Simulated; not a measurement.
# CdYb6Bi2, a composed functional: a self-consistent calculation at fixed positions

Program: an electronic-structure code (development build), plane waves with its own PAW datasets. The cell is a known structure type with other elements put in, at an estimated volume. It was generated, and needn't be a real material.

## Input

Lengths are in Å, energies in eV and positions fractional. Keys for the starting density, mixing and convergence are left out.

```yaml
crystal:
  lattice:
    - [8.337958, 0.0, 0.0]
    - [-4.168979, 7.220887, 0.0]
    - [0.0, 0.0, 4.223293]
  atoms:
    - { symbol: Cd, position: [0.0, 0.0, 0.5] }
    - { symbol: Yb, position: [0.235, 0.0, 0.0] }
    - { symbol: Yb, position: [0.765, 0.765, 0.0] }
    - { symbol: Yb, position: [0.0, 0.235, 0.0] }
    - { symbol: Yb, position: [0.601, 0.0, 0.5] }
    - { symbol: Yb, position: [0.399, 0.399, 0.5] }
    - { symbol: Yb, position: [0.0, 0.601, 0.5] }
    - { symbol: Bi, position: [0.3333, 0.6667, 0.0] }
    - { symbol: Bi, position: [0.6667, 0.3333, 0.0] }
kpoints:
  mp_grid: { grid: [3, 3, 4], shift: [0.0, 0.0, 0.0] }
magnetization:
  spin_polarized: false
scf:
  occupations: { method: fermi_dirac }
  lower_state_search: "off"
hamiltonian:
  pseudopotentials: { kind: paw }
  xc: { exchange: { pbe: 0.56, rpw86: 0.44 }, correlation: lyp }
basis:
  ecutwfc: 420
```

## Result

- Free energy: -116000.7183 eV per cell, -12888.9687 eV per atom (its zero depends on the PAW datasets)
- Energy extrapolated to zero smearing: -116000.4777 eV per cell
- Valence electrons: 194
- k-points at the start of the run: 12
- Spin: not polarised

Electrons near each atom are the smooth valence density's integral over a sphere (radii in Å: Cd 1.40, Yb 1.40, Bi 1.40). The spheres may overlap, only waves up to 11 Å⁻¹ are summed, and the values aren't ionic charges.

| Atom | Electrons |
|---|---|
| Cd 1 | 19.15 |
| Yb 2 | 22.17 |
| Yb 3 | 22.17 |
| Yb 4 | 22.17 |
| Yb 5 | 22.07 |
| Yb 6 | 22.06 |
| Yb 7 | 22.07 |
| Bi 8 | 13.09 |
| Bi 9 | 13.09 |

Long-wave Fourier components of the smooth valence density, as its integral over the cell times exp(-iG·r), in electrons:

| h k l | d, Å | Re | Im |
|---|---|---|---|
| 1 0 0 | 7.221 | 18.1 | 0.00 |
| 0 1 0 | 7.221 | 18.1 | 0.00 |
| 1 -1 0 | 7.221 | 18.1 | 0.00 |
| 0 0 1 | 4.223 | 5.19 | 0.00 |
| 1 1 0 | 4.169 | -3.13 | 6.53 |
| 1 -2 0 | 4.169 | -3.13 | 6.53 |
| 2 -1 0 | 4.169 | -3.13 | -6.53 |
| 0 1 1 | 3.646 | 7.97 | 0.00 |
| 0 1 -1 | 3.646 | 7.97 | 0.00 |
| 1 0 1 | 3.646 | 7.97 | 0.00 |
| 1 0 -1 | 3.646 | 7.97 | 0.00 |
| 1 -1 1 | 3.646 | 7.96 | 0.00 |
| 1 -1 -1 | 3.646 | 7.96 | 0.00 |
| 2 0 0 | 3.610 | 16.9 | 0.00 |

This state isn't known to be the ground state.
